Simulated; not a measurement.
# Pb2CoTeO6, r2SCANh: a self-consistent calculation at fixed positions

Program: an electronic-structure code (development build), plane waves with its own PAW datasets. The cell is strained, with displaced atoms. It was generated, and needn't be a real material.

## Input

Lengths are in Å, energies in eV and positions fractional. Keys for the starting density, mixing and convergence are left out.

```yaml
crystal:
  lattice:
    - [-2.933261, 2.880244, 4.056683]
    - [2.876617, -2.885283, 4.020182]
    - [2.914447, 2.866469, -4.060247]
  atoms:
    - { symbol: Pb, position: [0.254732, 0.749029, 0.514354] }
    - { symbol: Pb, position: [0.73146, 0.227515, 0.497882] }
    - { symbol: Co, position: [0.014161, 0.012468, 0.007006] }
    - { symbol: Te, position: [0.495018, 0.505731, 0.011524] }
    - { symbol: O, position: [0.270108, 0.2812, 0.533231] }
    - { symbol: O, position: [0.266413, 0.724453, 0.998241] }
    - { symbol: O, position: [0.74779, 0.73059, 0.471817] }
    - { symbol: O, position: [0.72278, 0.259567, 0.999099] }
    - { symbol: O, position: [0.274114, 0.285548, 0.029313] }
    - { symbol: O, position: [0.733263, 0.761308, 0.997548] }
kpoints:
  mp_grid: { grid: [2, 2, 3], shift: [0, 0, 0] }
magnetization:
  spin_polarized: false
scf:
  occupations: { method: fermi_dirac, width: 0.0207 }
hamiltonian:
  pseudopotentials: { kind: paw }
  xc: r2scanh
basis:
  ecutwfc: 500
```

## Result

The hybrid ran on the mesh above. Its free energy and density were then corrected to a 4×4×5 mesh, by adding the change that an r2SCAN run showed between the two meshes.

- Free energy: -39368.9821 eV per cell, -3936.8982 eV per atom (its zero depends on the PAW datasets)
- Valence electrons: 97
- k-points at the start of the run: 8
- Spin: not polarised

Electrons near each atom are the smooth valence density's integral over a sphere (radii in Å: Pb 1.40, Co 1.39, Te 1.40, O 0.95). The spheres may overlap, only waves up to 11 Å⁻¹ are summed, and the values aren't ionic charges.

| Atom | Electrons |
|---|---|
| Pb 1 | 11.70 |
| Pb 2 | 11.69 |
| Co 3 | 16.24 |
| Te 4 | 15.50 |
| O 5 | 5.73 |
| O 6 | 5.81 |
| O 7 | 5.78 |
| O 8 | 5.72 |
| O 9 | 5.81 |
| O 10 | 5.68 |

Long-wave Fourier components of the smooth valence density, as its integral over the cell times exp(-iG·r), in electrons:

| h k l | d, Å | Re | Im |
|---|---|---|---|
| 1 0 -1 | 4.737 | -0.17 | -1.81 |
| 0 1 -1 | 4.685 | 0.93 | -1.00 |
| 1 0 0 | 4.679 | -2.64 | -1.67 |
| 0 1 0 | 4.675 | 0.15 | -0.47 |
| 1 -1 0 | 4.092 | 16.9 | 2.43 |
| 0 0 1 | 4.066 | 16.8 | -1.33 |
| 1 1 -1 | 4.038 | 16.9 | -2.98 |
| 1 -1 -1 | 2.895 | 26.8 | 3.85 |
| 2 0 -1 | 2.887 | 26.5 | -0.37 |
| 1 1 -2 | 2.881 | 26.1 | 4.14 |
| 1 -1 1 | 2.873 | 26.5 | -0.95 |
| 0 2 -1 | 2.862 | 26.2 | 1.75 |
| 1 1 0 | 2.850 | 26.3 | 2.54 |
| 2 -1 -1 | 2.477 | 4.06 | -1.99 |

This state isn't known to be the ground state.
